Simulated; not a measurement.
# Cs4Mn2Cl8, PBE +U: a self-consistent calculation at fixed positions

Program: an electronic-structure code (development build), plane waves with its own PAW datasets. The cell is a known structure type with other elements put in, at an estimated volume. It was generated, and needn't be a real material.

## Input

Lengths are in Å, energies in eV and positions fractional. Keys for the starting density, mixing and convergence are left out.

```yaml
crystal:
  lattice:
    - [2.56907454, 7.70722363, -8.24448245]
    - [5.13814909, 0.0, 0.0]
    - [-2.56907454, 2.56907454, 8.24448245]
  symmetry: { detect: false, time_reversal: true }
  atoms:
    - { symbol: Cs, position: [0.3215, 0.357, 0.0355] }
    - { symbol: Cs, position: [0.8215, 0.357, 0.5355] }
    - { symbol: Cs, position: [0.1785, 0.643, 0.4645] }
    - { symbol: Cs, position: [0.6785, 0.643, 0.9645] }
    - { symbol: Mn, position: [0.0, 0.0, 0.0], spin: 4.5 }
    - { symbol: Mn, position: [0.5, 0.0, 0.5], spin: 4.5 }
    - { symbol: Cl, position: [0.4255, 0.149, 0.7235] }
    - { symbol: Cl, position: [0.9255, 0.149, 0.2235] }
    - { symbol: Cl, position: [0.0745, 0.851, 0.7765] }
    - { symbol: Cl, position: [0.5745, 0.851, 0.2765] }
    - { symbol: Cl, position: [0.25, 0.0, 0.25] }
    - { symbol: Cl, position: [0.75, 0.0, 0.75] }
    - { symbol: Cl, position: [0.0, 0.5, 0.0] }
    - { symbol: Cl, position: [0.5, 0.5, 0.5] }
kpoints:
  mp_grid: { grid: [2, 4, 3], shift: [0.0, 0.0, 0.5] }
magnetization:
  spin_polarized: true
scf:
  occupations: { method: methfessel_paxton, width: 0.0326 }
  lower_state_search: standard
hamiltonian:
  pseudopotentials: { kind: paw }
  xc: pbe
  hubbard:
    projectors: all-electron-ortho-atomic
    sites:
      - { species: Mn, l: d, u_eff: 3.18 }
      - { species: Cl, l: p, u_eff: 0.0 }
    v: [{ species: [Mn, Cl], l: [d, p], v: 0.87, r_cut: 2.948 }]
basis:
  ecutwfc: 420
```

## Result

- Free energy: -39139.0373 eV per cell, -2795.6455 eV per atom (its zero depends on the PAW datasets)
- Energy extrapolated to zero smearing: -39139.0373 eV per cell
- Valence electrons: 122
- k-points at the start of the run: 14
- Spin: collinear
- Total spin moment of the cell: about 0.0 μB

Electrons near each atom are the smooth valence density's integral over a sphere (radii in Å: Cs 1.40, Mn 1.40, Cl 1.28). The spheres may overlap, only waves up to 11 Å⁻¹ are summed, and the values aren't ionic charges. The spin moments are the program's own, from other spheres that don't overlap.

| Atom | Electrons | Spin moment, μB |
|---|---|---|
| Cs 1 | 6.70 | 0.00 |
| Cs 2 | 6.70 | 0.00 |
| Cs 3 | 6.70 | 0.00 |
| Cs 4 | 6.70 | 0.00 |
| Mn 5 | 13.89 | 4.36 |
| Mn 6 | 13.89 | -4.36 |
| Cl 7 | 6.24 | -0.03 |
| Cl 8 | 6.24 | 0.03 |
| Cl 9 | 6.24 | 0.03 |
| Cl 10 | 6.24 | -0.03 |
| Cl 11 | 6.26 | 0.00 |
| Cl 12 | 6.26 | 0.00 |
| Cl 13 | 6.26 | 0.05 |
| Cl 14 | 6.26 | -0.05 |

Long-wave Fourier components of the smooth valence density, as its integral over the cell times exp(-iG·r), in electrons:

| h k l | d, Å | Re | Im |
|---|---|---|---|
| 1 0 -1 | 8.245 | 39.5 | 0.00 |
| 0 1 0 | 4.905 | 24.1 | 0.00 |
| 1 1 -1 | 4.905 | 24.1 | 0.00 |
| 2 0 0 | 4.905 | 24.1 | 0.00 |
| 1 0 1 | 4.905 | 24.1 | 0.00 |
| 2 0 -2 | 4.122 | 9.51 | 0.00 |
| 1 -1 -1 | 3.753 | 21.1 | 0.00 |
| 2 1 -2 | 3.753 | 21.1 | 0.00 |
| 3 0 -1 | 3.753 | 21.1 | 0.00 |
| 0 0 2 | 3.753 | 21.1 | 0.00 |
| 1 -1 1 | 3.633 | 39.3 | 0.00 |
| 2 1 0 | 3.633 | 39.3 | 0.00 |
| 2 -1 0 | 3.325 | -2.67 | 0.00 |
| 1 1 1 | 3.325 | -2.67 | 0.00 |

This state isn't known to be the ground state.
